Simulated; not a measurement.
# Ti2C2, r2SCAN: a self-consistent calculation at fixed positions

Program: an electronic-structure code (development build), plane waves with its own PAW datasets. The cell is a slab in vacuum. It was generated, and needn't be a real material.

## Input

Lengths are in Å, energies in eV and positions fractional. Keys for the starting density, mixing and convergence are left out.

```yaml
crystal:
  lattice:
    - [3.106911, 0.0, 0.0]
    - [1.448524, -2.812767, 0.0]
    - [0.0, 0.0, 20.94623168]
  atoms:
    - { symbol: Ti, position: [0.573827, 0.59051, 0.40580092] }
    - { symbol: Ti, position: [0.896367, 0.987546, 0.52296336] }
    - { symbol: C, position: [0.223919, 0.300487, 0.46836596] }
    - { symbol: C, position: [0.584886, 0.596938, 0.59419908] }
kpoints:
  mp_grid: { grid: [6, 6, 1], shift: [0.0, 0.5, 0.0] }
magnetization:
  spin_polarized: false
scf:
  occupations: { method: fermi_dirac }
  lower_state_search: "off"
hamiltonian:
  pseudopotentials: { kind: paw }
  xc: r2scan
efield:
  axis: 3
  dipole_correction: true
basis:
  ecutwfc: 500
```

## Result

- Free energy: -5508.5642 eV per cell, -1377.1410 eV per atom (its zero depends on the PAW datasets)
- Energy extrapolated to zero smearing: -5508.4790 eV per cell
- Valence electrons: 32
- k-points at the start of the run: 18
- Spin: not polarised

Electrons near each atom are the smooth valence density's integral over a sphere (radii in Å: Ti 1.40, C 1.06). The spheres may overlap, only waves up to 11 Å⁻¹ are summed, and the values aren't ionic charges.

| Atom | Electrons |
|---|---|
| Ti 1 | 10.79 |
| Ti 2 | 11.15 |
| C 3 | 3.87 |
| C 4 | 3.17 |

Long-wave Fourier components of the smooth valence density, as its integral over the cell times exp(-iG·r), in electrons:

| h k l | d, Å | Re | Im |
|---|---|---|---|
| 0 0 1 | 20.946 | -28.7 | -3.45 |
| 0 0 2 | 10.473 | 20.2 | 5.22 |
| 0 0 3 | 6.982 | -9.85 | -4.55 |
| 0 0 4 | 5.237 | 1.30 | 1.76 |
| 0 0 5 | 4.189 | 3.28 | 2.06 |
| 0 0 6 | 3.491 | -3.61 | -5.67 |
| 0 0 7 | 2.992 | 0.96 | 8.03 |
| 0 1 0 | 2.813 | -1.16 | 3.14 |
| 0 1 1 | 2.788 | 0.90 | 0.95 |
| 0 1 -1 | 2.788 | -0.88 | -5.68 |
| 1 0 0 | 2.762 | -1.88 | 5.93 |
| 1 0 1 | 2.738 | 0.78 | -2.21 |
| 1 0 -1 | 2.738 | 0.58 | -8.24 |
| 0 1 2 | 2.716 | 1.62 | -5.41 |

This state isn't known to be the ground state.
